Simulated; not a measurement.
# Sr4Mg8, a composed functional: a self-consistent calculation at fixed positions

Program: an electronic-structure code (development build), plane waves with its own PAW datasets. The cell is a slab in vacuum. It was generated, and needn't be a real material.

## Input

Lengths are in Å, energies in eV and positions fractional. Keys for the starting density, mixing and convergence are left out.

```yaml
crystal:
  lattice:
    - [6.981046, 0.0, 0.0]
    - [-0.150943, 10.596734, 0.0]
    - [0.0, 0.0, 20.93874119]
  atoms:
    - { symbol: Sr, position: [0.196953, 0.055338, 0.5902673] }
    - { symbol: Sr, position: [0.257309, 0.574018, 0.40594609] }
    - { symbol: Sr, position: [0.20286, 0.420327, 0.59405392] }
    - { symbol: Sr, position: [0.214138, 0.933861, 0.42233425] }
    - { symbol: Mg, position: [0.735583, 0.99633, 0.50842164] }
    - { symbol: Mg, position: [0.752371, 0.473578, 0.50805069] }
    - { symbol: Mg, position: [0.488452, 0.233193, 0.46599783] }
    - { symbol: Mg, position: [0.482133, 0.739777, 0.54575046] }
    - { symbol: Mg, position: [0.741963, 0.251808, 0.59127983] }
    - { symbol: Mg, position: [0.028588, 0.718097, 0.5560667] }
    - { symbol: Mg, position: [0.956758, 0.219282, 0.45839029] }
    - { symbol: Mg, position: [0.773429, 0.759095, 0.41002014] }
kpoints:
  mp_grid: { grid: [3, 2, 1], shift: [0.5, 0.5, 0.0] }
magnetization:
  spin_polarized: false
scf:
  occupations: { method: gaussian, width: 0.1663 }
  lower_state_search: "off"
hamiltonian:
  pseudopotentials: { kind: paw }
  xc: { exchange: { slater: 0.86, rpw86: 0.14 }, correlation: vwn5 }
efield:
  axis: 3
  dipole_correction: true
basis:
  ecutwfc: 420
```

## Result

- Free energy: -29138.2026 eV per cell, -2428.1835 eV per atom (its zero depends on the PAW datasets)
- Energy extrapolated to zero smearing: -29138.1465 eV per cell
- Valence electrons: 120
- k-points at the start of the run: 3
- Spin: not polarised

Electrons near each atom are the smooth valence density's integral over a sphere (radii in Å: Sr 1.40, Mg 1.40). The spheres may overlap, only waves up to 11 Å⁻¹ are summed, and the values aren't ionic charges.

| Atom | Electrons |
|---|---|
| Sr 1 | 7.97 |
| Sr 2 | 7.93 |
| Sr 3 | 7.96 |
| Sr 4 | 7.98 |
| Mg 5 | 8.81 |
| Mg 6 | 8.79 |
| Mg 7 | 8.78 |
| Mg 8 | 8.75 |
| Mg 9 | 8.81 |
| Mg 10 | 8.77 |
| Mg 11 | 8.80 |
| Mg 12 | 8.75 |

Long-wave Fourier components of the smooth valence density, as its integral over the cell times exp(-iG·r), in electrons:

| h k l | d, Å | Re | Im |
|---|---|---|---|
| 0 0 1 | 20.939 | -108 | 3.33 |
| 0 1 0 | 10.597 | 1.71 | -1.06 |
| 0 0 2 | 10.469 | 75.9 | -5.47 |
| 0 1 1 | 9.455 | 5.88 | 0.24 |
| 0 1 -1 | 9.455 | -10.0 | 2.47 |
| 0 1 2 | 7.448 | -7.53 | 0.24 |
| 0 1 -2 | 7.448 | 13.2 | -4.67 |
| 1 0 0 | 6.980 | 6.37 | 3.99 |
| 0 0 3 | 6.980 | -37.0 | 5.85 |
| 1 0 1 | 6.622 | -4.38 | -4.78 |
| 1 0 -1 | 6.622 | -5.43 | -7.31 |
| 1 -1 0 | 5.868 | -5.13 | 0.34 |
| 0 1 3 | 5.829 | 1.49 | -0.41 |
| 0 1 -3 | 5.829 | -8.17 | 7.52 |

This state isn't known to be the ground state.
